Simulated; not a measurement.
# Fe2N4C2, PBE: a self-consistent calculation at fixed positions

Program: an electronic-structure code (development build), plane waves with its own PAW datasets. The cell is strained, with displaced atoms. It was generated, and needn't be a real material.

## Input

Lengths are in Å, energies in eV and positions fractional. Keys for the starting density, mixing and convergence are left out.

```yaml
crystal:
  lattice:
    - [1.662338, 2.85159, -0.016752]
    - [-1.741573, 2.897336, -0.008111]
    - [-0.024851, -0.041282, 9.603992]
  atoms:
    - { symbol: Fe, position: [0.036124, 0.973873, 0.501308] }
    - { symbol: Fe, position: [0.025221, 0.004572, 0.007188] }
    - { symbol: "N", position: [0.678913, 0.655668, 0.380101] }
    - { symbol: "N", position: [0.356691, 0.313848, 0.873353] }
    - { symbol: "N", position: [0.640313, 0.682462, 0.121798] }
    - { symbol: "N", position: [0.307941, 0.34835, 0.613819] }
    - { symbol: C, position: [0.659012, 0.665287, 0.260438] }
    - { symbol: C, position: [0.341308, 0.315718, 0.74602] }
kpoints:
  mp_grid: { grid: [6, 6, 2], shift: [0.0, 0.0, 0.0] }
magnetization:
  spin_polarized: false
scf:
  occupations: { method: fermi_dirac }
  lower_state_search: "off"
hamiltonian:
  pseudopotentials: { kind: paw }
  xc: pbe
basis:
  ecutwfc: 420
```

## Result

- Free energy: -10993.7059 eV per cell, -1374.2132 eV per atom (its zero depends on the PAW datasets)
- Energy extrapolated to zero smearing: -10993.5451 eV per cell
- Valence electrons: 60
- k-points at the start of the run: 40
- Spin: not polarised

Electrons near each atom are the smooth valence density's integral over a sphere (radii in Å: Fe 1.40, N 1.02, C 1.06). The spheres may overlap, only waves up to 11 Å⁻¹ are summed, and the values aren't ionic charges.

| Atom | Electrons |
|---|---|
| Fe 1 | 15.36 |
| Fe 2 | 15.25 |
| N 3 | 5.45 |
| N 4 | 5.25 |
| N 5 | 5.07 |
| N 6 | 5.19 |
| C 7 | 5.20 |
| C 8 | 5.09 |

Long-wave Fourier components of the smooth valence density, as the integral over the cell of the density times exp(-iG·r), in electrons:

| h k l | d, Å | Re | Im |
|---|---|---|---|
| 0 0 1 | 9.604 | -0.65 | -0.58 |
| 0 0 2 | 4.802 | 22.4 | -1.23 |
| 0 0 3 | 3.201 | -0.28 | -1.33 |
| 0 1 0 | 2.964 | 14.0 | 1.45 |
| 1 0 0 | 2.894 | 12.9 | -4.42 |
| 1 1 0 | 2.874 | 13.5 | -3.08 |
| 0 1 1 | 2.832 | 12.3 | -2.34 |
| 0 1 -1 | 2.832 | -10.1 | -1.99 |
| 1 0 -1 | 2.778 | -11.3 | 1.03 |
| 1 0 1 | 2.764 | 9.79 | 0.62 |
| 1 1 -1 | 2.760 | 11.3 | -0.57 |
| 1 1 1 | 2.746 | -10.6 | -2.09 |
| 0 1 2 | 2.522 | 21.7 | 0.36 |
| 0 1 -2 | 2.522 | 21.2 | 2.58 |

This state isn't known to be the ground state. Spin polarisation was switched off, and a magnetic state may lie much lower.
